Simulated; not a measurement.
# Ho2Ga2Cl2, a composed functional: a self-consistent calculation at fixed positions

Program: an electronic-structure code (development build), plane waves with its own PAW datasets. The cell is a known structure type with other elements put in, at an estimated volume. It was generated, and needn't be a real material.

## Input

Lengths are in Å, energies in eV and positions fractional. Keys for the starting density, mixing and convergence are left out.

```yaml
crystal:
  lattice:
    - [4.155893, 0.0, 0.0]
    - [0.0, 4.155893, 0.0]
    - [0.0, 0.0, 7.047831]
  atoms:
    - { symbol: Ho, position: [0.0, 0.5, 0.17] }
    - { symbol: Ho, position: [0.5, 0.0, 0.83] }
    - { symbol: Ga, position: [0.0, 0.0, 0.0] }
    - { symbol: Ga, position: [0.5, 0.5, 0.0] }
    - { symbol: Cl, position: [0.0, 0.5, 0.63] }
    - { symbol: Cl, position: [0.5, 0.0, 0.37] }
kpoints:
  mp_grid: { grid: [3, 3, 2], shift: [0, 0, 0] }
magnetization:
  spin_polarized: false
scf:
  occupations: { method: fermi_dirac }
hamiltonian:
  pseudopotentials: { kind: paw }
  xc:
    exchange: hjs_pbesol
    correlation: pbesol
    exx: { coeff: 0.194, omega: 0.155 }
total_charge: 1
basis:
  ecutwfc: 420
```

## Result

The hybrid ran on the mesh above. Its free energy and density were then corrected to a 4×4×3 mesh, by adding the change that a PBEsol run showed between the two meshes.

- Free energy: -32097.9603 eV per cell, -5349.6601 eV per atom (its zero depends on the PAW datasets)
- Valence electrons: 81
- Spin: not polarised

Electrons near each atom are the smooth valence density's integral over a sphere (radii in Å: Ho 1.40, Ga 1.40, Cl 1.28). The spheres may overlap, only waves up to 11 Å⁻¹ are summed, and the values aren't ionic charges.

| Atom | Electrons |
|---|---|
| Ho 1 | 19.25 |
| Ho 2 | 19.25 |
| Ga 3 | 12.66 |
| Ga 4 | 12.66 |
| Cl 5 | 6.05 |
| Cl 6 | 6.05 |

Long-wave Fourier components of the smooth valence density, as its integral over the cell times exp(-iG·r), in electrons:

| h k l | d, Å | Re | Im |
|---|---|---|---|
| 0 0 1 | 7.048 | 33.8 | 0.00 |
| 0 1 1 | 3.580 | 0.00 | 20.0 |
| 0 1 -1 | 3.580 | 0.00 | -20.0 |
| 1 0 1 | 3.580 | 0.01 | -20.0 |
| 1 0 -1 | 3.580 | -0.01 | 20.0 |
| 0 0 2 | 3.524 | 3.79 | 0.00 |
| 1 1 0 | 2.939 | -15.6 | 0.01 |
| 1 -1 0 | 2.939 | -15.6 | 0.01 |
| 1 1 1 | 2.712 | 8.91 | 0.01 |
| 1 1 -1 | 2.712 | 8.89 | -0.01 |
| 1 -1 1 | 2.712 | 8.89 | -0.01 |
| 1 -1 -1 | 2.712 | 8.91 | 0.01 |
| 0 1 2 | 2.688 | 0.00 | 27.0 |
| 0 1 -2 | 2.688 | 0.00 | -27.0 |

This state isn't known to be the ground state.
